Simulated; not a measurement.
# Ag2Cd2As2Ni6, r2SCAN: a self-consistent calculation at fixed positions

Program: an electronic-structure code (development build), plane waves with its own PAW datasets. The cell is a known structure type with other elements put in, then strained and with its atoms displaced. It was generated, and needn't be a real material.

## Input

Lengths are in Å, energies in eV and positions fractional. Keys for the starting density, mixing and convergence are left out.

```yaml
crystal:
  lattice:
    - [-7.081909, 0.072849, -0.078339]
    - [-1.209779, -5.272377, 2.714758]
    - [-1.316103, 5.348057, 2.806855]
  atoms:
    - { symbol: Ag, position: [0.731191, 0.969344, 0.015851] }
    - { symbol: Ag, position: [0.265874, 0.039162, 0.972431] }
    - { symbol: Cd, position: [0.224426, 0.705608, 0.330669] }
    - { symbol: Cd, position: [0.712967, 0.318474, 0.699665] }
    - { symbol: As, position: [0.721365, 0.652812, 0.371537] }
    - { symbol: As, position: [0.222097, 0.384624, 0.670295] }
    - { symbol: Ni, position: [0.591552, 0.432978, 0.422671] }
    - { symbol: Ni, position: [0.063792, 0.453358, 0.437213] }
    - { symbol: Ni, position: [0.02135, 0.164593, 0.741481] }
    - { symbol: Ni, position: [0.510362, 0.762777, 0.206341] }
    - { symbol: Ni, position: [0.574877, 0.988339, 0.767233] }
    - { symbol: Ni, position: [0.084825, 0.733345, 0.014033] }
kpoints:
  mp_grid: { grid: [3, 4, 4], shift: [0.0, 0.5, 0.5] }
magnetization:
  spin_polarized: false
scf:
  occupations: { method: methfessel_paxton, width: 0.1685 }
  lower_state_search: "off"
hamiltonian:
  pseudopotentials: { kind: paw }
  xc: r2scan
basis:
  ecutwfc: 500
```

## Result

- Free energy: -76533.9704 eV per cell, -6377.8309 eV per atom (its zero depends on the PAW datasets)
- Energy extrapolated to zero smearing: -76533.9731 eV per cell
- Valence electrons: 216
- k-points at the start of the run: 24
- Spin: not polarised

Electrons near each atom are the smooth valence density's integral over a sphere (radii in Å: Ag 1.40, Cd 1.40, As 1.40, Ni 1.38). The spheres may overlap, only waves up to 11 Å⁻¹ are summed, and the values aren't ionic charges.

| Atom | Electrons |
|---|---|
| Ag 1 | 18.33 |
| Ag 2 | 18.27 |
| Cd 3 | 19.17 |
| Cd 4 | 18.90 |
| As 5 | 15.24 |
| As 6 | 14.83 |
| Ni 7 | 18.30 |
| Ni 8 | 17.77 |
| Ni 9 | 17.68 |
| Ni 10 | 17.88 |
| Ni 11 | 18.45 |
| Ni 12 | 18.07 |

Long-wave Fourier components of the smooth valence density, as its integral over the cell times exp(-iG·r), in electrons:

| h k l | d, Å | Re | Im |
|---|---|---|---|
| 1 0 0 | 6.472 | -4.34 | 0.20 |
| 0 1 -1 | 5.309 | 3.02 | -7.21 |
| 0 0 1 | 4.954 | -4.29 | 5.93 |
| 1 0 1 | 4.897 | -6.92 | 5.52 |
| 0 1 0 | 4.882 | -3.30 | 10.2 |
| 1 1 0 | 4.791 | -1.52 | -7.65 |
| 1 -1 1 | 4.127 | -9.14 | -6.72 |
| 1 1 -1 | 4.082 | -1.12 | 20.1 |
| 1 0 -1 | 3.380 | 10.1 | -20.2 |
| 1 -1 0 | 3.369 | -22.7 | 16.4 |
| 2 0 1 | 3.326 | -3.00 | 13.7 |
| 2 1 0 | 3.281 | 1.67 | 20.0 |
| 2 0 0 | 3.236 | -13.6 | -71.3 |
| 1 1 1 | 3.034 | -10.4 | 3.66 |

This state isn't known to be the ground state.
